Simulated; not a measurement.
# O3BaFe, HSE06: a self-consistent calculation at fixed positions

Program: an electronic-structure code (development build), plane waves with its own PAW datasets. The cell is a known structure type with other elements put in, at an estimated volume. It was generated, and needn't be a real material.

## Input

Lengths are in Å, energies in eV and positions fractional. Keys for the starting density, mixing and convergence are left out.

```yaml
crystal:
  lattice:
    - [4.066102, 0.0, 0.0]
    - [0.0, 4.066102, 0.0]
    - [0.0, 0.0, 4.066102]
  atoms:
    - { symbol: O, position: [0.0, 0.5, 0.5] }
    - { symbol: O, position: [0.5, 0.0, 0.5] }
    - { symbol: O, position: [0.5, 0.5, 0.0] }
    - { symbol: Ba, position: [0.0, 0.0, 0.0] }
    - { symbol: Fe, position: [0.5, 0.5, 0.5], spin: -1.18 }
kpoints:
  mp_grid: { grid: [3, 3, 3], shift: [0, 0, 0] }
magnetization:
  spin_polarized: true
scf:
  occupations: { method: fermi_dirac }
hamiltonian:
  pseudopotentials: { kind: paw }
  xc: hse06
basis:
  ecutwfc: 420
```

## Result

The hybrid ran on the mesh above. Its free energy and density were then corrected to a 5×5×5 mesh, by adding the change that a PBE run showed between the two meshes.

- Free energy: -12137.0278 eV per cell, -2427.4056 eV per atom (its zero depends on the PAW datasets)
- Valence electrons: 44
- k-points at the start of the run: 4
- Spin: collinear
- Total spin moment of the cell: about -4.0 μB

Electrons near each atom are the smooth valence density's integral over a sphere (radii in Å: O 0.95, Ba 1.40, Fe 1.40). The spheres may overlap, only waves up to 11 Å⁻¹ are summed, and the values aren't ionic charges. The spin moments are the program's own, from other spheres that don't overlap.

| Atom | Electrons | Spin moment, μB |
|---|---|---|
| O 1 | 5.63 | 0.01 |
| O 2 | 5.63 | 0.01 |
| O 3 | 5.63 | 0.01 |
| Ba 4 | 7.39 | -0.01 |
| Fe 5 | 15.59 | -3.75 |

Long-wave Fourier components of the smooth valence density, as its integral over the cell times exp(-iG·r), in electrons:

| h k l | d, Å | Re | Im |
|---|---|---|---|
| 0 0 1 | 4.066 | -12.5 | 0.00 |
| 0 1 0 | 4.066 | -12.5 | 0.00 |
| 1 0 0 | 4.066 | -12.5 | 0.00 |
| 0 1 1 | 2.875 | 9.54 | 0.00 |
| 0 1 -1 | 2.875 | 9.54 | 0.00 |
| 1 0 1 | 2.875 | 9.54 | 0.00 |
| 1 0 -1 | 2.875 | 9.54 | 0.00 |
| 1 1 0 | 2.875 | 9.54 | 0.00 |
| 1 -1 0 | 2.875 | 9.54 | 0.00 |
| 1 1 1 | 2.348 | 3.41 | 0.00 |
| 1 1 -1 | 2.348 | 3.41 | 0.00 |
| 1 -1 1 | 2.348 | 3.41 | 0.00 |
| 1 -1 -1 | 2.348 | 3.41 | 0.00 |
| 0 0 2 | 2.033 | 18.6 | 0.00 |

This state isn't known to be the ground state. A hybrid can settle in a wrong state on a partly filled d or f shell, so these values are doubtful.
